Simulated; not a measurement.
# C2SiH5, revPBE0: a self-consistent calculation at fixed positions

Program: an electronic-structure code (development build), plane waves with its own PAW datasets. The system is an isolated atom, molecule or cluster in a periodic box.

## Input

Lengths are in Å, energies in eV and positions fractional. Keys for the starting density, mixing and convergence are left out.

```yaml
crystal:
  lattice:
    - [13.41525, 0.0, 0.0]
    - [0.0, 13.02273, 0.0]
    - [0.0, 0.0, 12.667324]
  atoms:
    - { symbol: C, position: [0.418955024, 0.560346849, 0.426102242], spin: 1.0 }
    - { symbol: Si, position: [0.492844127, 0.464866845, 0.509633414] }
    - { symbol: C, position: [0.603033618, 0.41876341, 0.462693204] }
    - { symbol: H, position: [0.462542357, 0.631982957, 0.433662859] }
    - { symbol: H, position: [0.352748309, 0.576996566, 0.466912185] }
    - { symbol: H, position: [0.457451484, 0.435451356, 0.613257345] }
    - { symbol: H, position: [0.633629712, 0.449091397, 0.386742655] }
    - { symbol: H, position: [0.647251691, 0.368017043, 0.513691113] }
kpoints:
  mp_grid: { grid: [1, 1, 1], shift: [0, 0, 0] }
magnetization:
  spin_polarized: true
scf:
  occupations: { method: fermi_dirac }
hamiltonian:
  pseudopotentials: { kind: paw }
  xc: revpbe0
basis:
  ecutwfc: 420
```

## Result

- Free energy: -1218.3166 eV per cell, -152.2896 eV per atom (its zero depends on the PAW datasets)
- Valence electrons: 17
- k-points at the start of the run: 1
- Spin: collinear
- Total spin moment of the cell: about 1.0 μB

Electrons near each atom are the smooth valence density's integral over a sphere (radii in Å: C 1.06, Si 1.40, H 0.66). The spheres may overlap, only waves up to 11 Å⁻¹ are summed, and the values aren't ionic charges. The spin moments are the program's own, from other spheres that don't overlap.

| Atom | Electrons | Spin moment, μB |
|---|---|---|
| C 1 | 4.10 | 0.14 |
| Si 2 | 4.19 | -0.01 |
| C 3 | 4.23 | 0.06 |
| H 4 | 0.85 | 0.00 |
| H 5 | 0.93 | 0.00 |
| H 6 | 0.74 | 0.01 |
| H 7 | 0.83 | 0.00 |
| H 8 | 0.85 | 0.00 |

Long-wave Fourier components of the smooth valence density, as its integral over the cell times exp(-iG·r), in electrons:

| h k l | d, Å | Re | Im |
|---|---|---|---|
| 1 0 0 | 13.415 | -14.0 | 0.57 |
| 0 1 0 | 13.023 | -14.7 | -1.56 |
| 0 0 1 | 12.667 | -15.2 | -3.01 |
| 1 1 0 | 9.344 | 15.1 | 0.81 |
| 1 -1 0 | 9.344 | 9.12 | -1.41 |
| 1 0 1 | 9.210 | 12.5 | 1.65 |
| 1 0 -1 | 9.210 | 12.5 | -2.95 |
| 0 1 1 | 9.080 | 13.8 | 4.06 |
| 0 1 -1 | 9.080 | 12.4 | -1.09 |
| 1 1 1 | 7.520 | -14.2 | -3.51 |
| 1 1 -1 | 7.520 | -12.8 | 2.14 |
| 1 -1 1 | 7.520 | -7.40 | 0.36 |
| 1 -1 -1 | 7.520 | -8.73 | 2.50 |
| 2 0 0 | 6.708 | 6.96 | -0.22 |

This state isn't known to be the ground state.
